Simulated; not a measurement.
# In2Te4Ag2, a composed functional: a self-consistent calculation at fixed positions

Program: an electronic-structure code (development build), plane waves with its own PAW datasets. The cell matches entry 1509412 of the Crystallography Open Database, at 1.035 times its volume per atom.

## Input

Lengths are in Å, energies in eV and positions fractional. Keys for the starting density, mixing and convergence are left out.

```yaml
crystal:
  lattice:
    - [-3.27084581, 3.27084581, 6.38930638]
    - [3.27084581, -3.27084581, 6.38930638]
    - [3.27084581, 3.27084581, -6.38930638]
  atoms:
    - { symbol: In, position: [0.5, 0.5, 0.0] }
    - { symbol: In, position: [0.25, 0.75, 0.5] }
    - { symbol: Te, position: [0.375, 0.3868, 0.5118] }
    - { symbol: Te, position: [0.6132, 0.125, 0.9882] }
    - { symbol: Te, position: [0.875, 0.8632, 0.4882] }
    - { symbol: Te, position: [0.1368, 0.625, 0.0118] }
    - { symbol: Ag, position: [0.0, 0.0, 0.0] }
    - { symbol: Ag, position: [0.75, 0.25, 0.5] }
kpoints:
  mp_grid: { grid: [3, 3, 4], shift: [0.5, 0.5, 0.5] }
magnetization:
  spin_polarized: false
scf:
  occupations: { method: fermi_dirac }
  lower_state_search: "off"
hamiltonian:
  pseudopotentials: { kind: paw }
  xc:
    exchange: { pbe: { weight: 1.0, kappa: 0.894, mu: 0.1174 } }
    correlation: lyp
basis:
  ecutwfc: 420
```

## Result

- Free energy: -53557.7523 eV per cell, -6694.7190 eV per atom (its zero depends on the PAW datasets)
- Energy extrapolated to zero smearing: -53557.7520 eV per cell
- Valence electrons: 128
- k-points at the start of the run: 12
- Spin: not polarised

Electrons near each atom are the smooth valence density's integral over a sphere (radii in Å: In 1.40, Te 1.40, Ag 1.40). The spheres may overlap, only waves up to 11 Å⁻¹ are summed, and the values aren't ionic charges.

| Atom | Electrons |
|---|---|
| In 1 | 11.51 |
| In 2 | 11.51 |
| Te 3 | 14.17 |
| Te 4 | 14.17 |
| Te 5 | 14.17 |
| Te 6 | 14.17 |
| Ag 7 | 17.99 |
| Ag 8 | 17.99 |

Long-wave Fourier components of the smooth valence density, as its integral over the cell times exp(-iG·r), in electrons:

| h k l | d, Å | Re | Im |
|---|---|---|---|
| 0 1 0 | 5.823 | 4.57 | -4.57 |
| 0 1 -1 | 5.823 | 4.57 | 4.57 |
| 1 0 0 | 5.823 | 4.57 | 4.57 |
| 1 0 -1 | 5.823 | 4.57 | -4.57 |
| 0 2 -1 | 3.747 | 46.7 | -44.3 |
| 1 1 0 | 3.747 | 46.7 | 44.3 |
| 1 1 -2 | 3.747 | 46.7 | 44.3 |
| 2 0 -1 | 3.747 | 46.7 | -44.3 |
| 1 2 -2 | 3.570 | 6.69 | -6.69 |
| 1 2 -1 | 3.570 | 6.69 | 6.69 |
| 2 1 -2 | 3.570 | 6.69 | 6.69 |
| 2 1 -1 | 3.570 | 6.69 | -6.69 |
| 1 -1 -1 | 3.271 | 2.82 | 0.00 |
| 1 -1 1 | 3.271 | 2.82 | 0.00 |

This state isn't known to be the ground state.
